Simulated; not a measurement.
# Sb4As2O6Br4, r2SCAN: a self-consistent calculation at fixed positions

Program: an electronic-structure code (development build), plane waves with its own PAW datasets. The cell is a known structure type with other elements put in, at an estimated volume. It was generated, and needn't be a real material.

## Input

Lengths are in Å, energies in eV and positions fractional. Keys for the starting density, mixing and convergence are left out.

```yaml
crystal:
  lattice:
    - [6.544869, 0.0, 0.0]
    - [0.0, 5.641248, 0.0]
    - [-0.114265, 0.0, 9.487844]
  atoms:
    - { symbol: Sb, position: [0.28878, 0.25, 0.44178] }
    - { symbol: Sb, position: [0.71122, 0.75, 0.55822] }
    - { symbol: Sb, position: [0.52952, 0.25, 0.8391] }
    - { symbol: Sb, position: [0.47048, 0.75, 0.1609] }
    - { symbol: As, position: [0.7734, 0.25, 0.3127] }
    - { symbol: As, position: [0.2266, 0.75, 0.6873] }
    - { symbol: O, position: [0.7415, 0.25, 0.121] }
    - { symbol: O, position: [0.2585, 0.75, 0.879] }
    - { symbol: O, position: [0.5955, 0.0144, 0.3519] }
    - { symbol: O, position: [0.4045, 0.5144, 0.6481] }
    - { symbol: O, position: [0.4045, 0.9856, 0.6481] }
    - { symbol: O, position: [0.5955, 0.4856, 0.3519] }
    - { symbol: Br, position: [0.2403, 0.25, 0.0987] }
    - { symbol: Br, position: [0.7597, 0.75, 0.9013] }
    - { symbol: Br, position: [0.8862, 0.25, 0.6587] }
    - { symbol: Br, position: [0.1138, 0.75, 0.3413] }
kpoints:
  mp_grid: { grid: [3, 3, 2], shift: [0.5, 0.0, 0.5] }
magnetization:
  spin_polarized: false
scf:
  occupations: { method: fermi_dirac, width: 0.05 }
  lower_state_search: "off"
hamiltonian:
  pseudopotentials: { kind: paw }
  xc: r2scan
basis:
  ecutwfc: 500
```

## Result

- Free energy: -50301.7884 eV per cell, -3143.8618 eV per atom (its zero depends on the PAW datasets)
- Energy extrapolated to zero smearing: -50301.7640 eV per cell
- Valence electrons: 154
- k-points at the start of the run: 6
- Spin: not polarised

Electrons near each atom are the smooth valence density's integral over a sphere (radii in Å: Sb 1.40, As 1.40, O 0.95, Br 1.40). The spheres may overlap, only waves up to 11 Å⁻¹ are summed, and the values aren't ionic charges.

| Atom | Electrons |
|---|---|
| Sb 1 | 12.61 |
| Sb 2 | 12.61 |
| Sb 3 | 12.57 |
| Sb 4 | 12.57 |
| As 5 | 14.99 |
| As 6 | 14.99 |
| O 7 | 5.57 |
| O 8 | 5.57 |
| O 9 | 5.66 |
| O 10 | 5.66 |
| O 11 | 5.66 |
| O 12 | 5.66 |
| Br 13 | 5.97 |
| Br 14 | 5.97 |
| Br 15 | 6.03 |
| Br 16 | 6.03 |

Long-wave Fourier components of the smooth valence density, as its integral over the cell times exp(-iG·r), in electrons:

| h k l | d, Å | Re | Im |
|---|---|---|---|
| 0 0 1 | 9.488 | -23.8 | 0.00 |
| 1 0 0 | 6.544 | -37.2 | 0.00 |
| 1 0 -1 | 5.418 | -18.8 | 0.00 |
| 1 0 1 | 5.357 | 14.9 | 0.00 |
| 0 1 1 | 4.849 | -18.2 | 0.00 |
| 0 1 -1 | 4.849 | 18.2 | 0.00 |
| 0 0 2 | 4.744 | -16.5 | 0.00 |
| 1 1 0 | 4.273 | 14.7 | 0.00 |
| 1 -1 0 | 4.273 | -14.7 | 0.00 |
| 1 1 -1 | 3.908 | 21.6 | 0.00 |
| 1 -1 -1 | 3.908 | -21.6 | 0.00 |
| 1 1 1 | 3.885 | -2.66 | 0.00 |
| 1 -1 1 | 3.885 | 2.66 | 0.00 |
| 1 0 -2 | 3.863 | 14.7 | 0.00 |

This state isn't known to be the ground state.
